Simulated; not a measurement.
# Sc4Ge8, PBEsol with spin-orbit coupling: a self-consistent calculation at fixed positions

Program: an electronic-structure code (development build), plane waves with its own PAW datasets. The cell is a known structure type with other elements put in, at an estimated volume. It was generated, and needn't be a real material.

## Input

Lengths are in Å, energies in eV and positions fractional. Keys for the starting density, mixing and convergence are left out.

```yaml
crystal:
  lattice:
    - [0.0, 3.925072, 0.0]
    - [3.925072, 0.0, 0.0]
    - [1.962536, 1.962536, -14.390541]
  atoms:
    - { symbol: Sc, position: [0.4516, 0.2016, 0.5968] }
    - { symbol: Sc, position: [0.2016, 0.4516, 0.0968] }
    - { symbol: Sc, position: [0.5484, 0.7984, 0.4032] }
    - { symbol: Sc, position: [0.7984, 0.5484, 0.9032] }
    - { symbol: Ge, position: [0.2832, 0.0332, 0.9336] }
    - { symbol: Ge, position: [0.0332, 0.2832, 0.4336] }
    - { symbol: Ge, position: [0.7168, 0.9668, 0.0664] }
    - { symbol: Ge, position: [0.9668, 0.7168, 0.5664] }
    - { symbol: Ge, position: [0.625, 0.375, 0.25] }
    - { symbol: Ge, position: [0.375, 0.625, 0.75] }
    - { symbol: Ge, position: [0.875, 0.125, 0.75] }
    - { symbol: Ge, position: [0.125, 0.875, 0.25] }
kpoints:
  mp_grid: { grid: [5, 5, 2], shift: [0.0, 0.0, 0.0] }
magnetization:
  noncollinear: true
  spin_orbit: true
scf:
  occupations: { method: gaussian, width: 0.014 }
hamiltonian:
  pseudopotentials: { kind: paw_fr }
  xc: pbesol
basis:
  ecutwfc: 420
```

## Result

- Free energy: -42482.0518 eV per cell, -3540.1710 eV per atom (its zero depends on the PAW datasets)
- Energy extrapolated to zero smearing: -42482.0516 eV per cell
- Valence electrons: 156
- k-points at the start of the run: 18
- Spin: spinor wavefunctions, with every site's spin moment under 0.01 μB

Electrons near each atom are the smooth valence density's integral over a sphere (radii in Å: Sc 1.40, Ge 1.40). The spheres may overlap, only waves up to 11 Å⁻¹ are summed, and the values aren't ionic charges.

| Atom | Electrons |
|---|---|
| Sc 1 | 9.58 |
| Sc 2 | 9.58 |
| Sc 3 | 9.58 |
| Sc 4 | 9.58 |
| Ge 5 | 12.98 |
| Ge 6 | 12.98 |
| Ge 7 | 12.98 |
| Ge 8 | 12.98 |
| Ge 9 | 12.86 |
| Ge 10 | 12.86 |
| Ge 11 | 12.84 |
| Ge 12 | 12.84 |

Long-wave Fourier components of the smooth valence density, as the integral over the cell of the density times exp(-iG·r), in electrons:

| h k l | d, Å | Re | Im |
|---|---|---|---|
| 0 0 2 | 7.195 | -3.39 | 0.00 |
| 0 1 0 | 3.889 | 6.90 | 0.00 |
| 0 1 1 | 3.889 | 6.91 | 0.00 |
| 1 0 0 | 3.889 | 6.90 | 0.00 |
| 1 0 1 | 3.889 | -6.91 | 0.00 |
| 0 1 2 | 3.633 | 9.28 | 0.00 |
| 0 1 -1 | 3.633 | 9.27 | 0.00 |
| 1 0 2 | 3.633 | 9.28 | 0.00 |
| 1 0 -1 | 3.633 | -9.27 | 0.00 |
| 0 0 4 | 3.598 | 16.1 | 0.00 |
| 0 1 3 | 3.243 | 5.45 | 0.00 |
| 0 1 -2 | 3.243 | 5.45 | 0.00 |
| 1 0 3 | 3.243 | -5.45 | 0.00 |
| 1 0 -2 | 3.243 | 5.45 | 0.00 |

This state isn't known to be the ground state.
